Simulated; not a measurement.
# O2Hg2, a composed functional: a self-consistent calculation at fixed positions

Program: an electronic-structure code (development build), plane waves with its own PAW datasets. The cell is a known structure type with other elements put in, at an estimated volume. It was generated, and needn't be a real material.

## Input

Lengths are in Å, energies in eV and positions fractional. Keys for the starting density, mixing and convergence are left out.

```yaml
crystal:
  lattice:
    - [3.806323, 0.0, 0.0]
    - [0.0, 3.806323, 0.0]
    - [0.0, 0.0, 4.81022]
  atoms:
    - { symbol: O, position: [0.0, 0.0, 0.0] }
    - { symbol: O, position: [0.5, 0.5, 0.0] }
    - { symbol: Hg, position: [0.5, 0.0, 0.2385] }
    - { symbol: Hg, position: [0.0, 0.5, 0.7615] }
kpoints:
  mp_grid: { grid: [5, 5, 4], shift: [0.0, 0.0, 0.0] }
magnetization:
  spin_polarized: false
scf:
  occupations: { method: fermi_dirac }
  lower_state_search: "off"
hamiltonian:
  pseudopotentials: { kind: paw }
  xc:
    exchange: { pbe: { weight: 1.0, kappa: 1.129, mu: 0.1359 } }
    correlation: lda
basis:
  ecutwfc: 420
```

## Result

- Free energy: -28674.4878 eV per cell, -7168.6220 eV per atom (its zero depends on the PAW datasets)
- Energy extrapolated to zero smearing: -28674.4373 eV per cell
- Valence electrons: 52
- k-points at the start of the run: 18
- Spin: not polarised

Electrons near each atom are the smooth valence density's integral over a sphere (radii in Å: O 0.95, Hg 1.40). The spheres may overlap, only waves up to 11 Å⁻¹ are summed, and the values aren't ionic charges.

| Atom | Electrons |
|---|---|
| O 1 | 5.57 |
| O 2 | 5.57 |
| Hg 3 | 18.58 |
| Hg 4 | 18.58 |

Long-wave Fourier components of the smooth valence density, as its integral over the cell times exp(-iG·r), in electrons:

| h k l | d, Å | Re | Im |
|---|---|---|---|
| 0 0 1 | 4.810 | 13.1 | 0.00 |
| 0 1 1 | 2.985 | 0.00 | -24.8 |
| 0 1 -1 | 2.985 | 0.00 | 24.8 |
| 1 0 1 | 2.985 | 0.00 | 24.8 |
| 1 0 -1 | 2.985 | 0.00 | -24.8 |
| 1 1 0 | 2.692 | -14.4 | 0.00 |
| 1 -1 0 | 2.692 | -14.4 | 0.00 |
| 0 0 2 | 2.405 | -12.5 | 0.00 |
| 1 1 1 | 2.349 | 5.87 | 0.00 |
| 1 1 -1 | 2.349 | 5.87 | 0.00 |
| 1 -1 1 | 2.349 | 5.87 | 0.00 |
| 1 -1 -1 | 2.349 | 5.87 | 0.00 |
| 0 1 2 | 2.033 | 0.00 | -2.23 |
| 0 1 -2 | 2.033 | 0.00 | 2.23 |

This state isn't known to be the ground state.
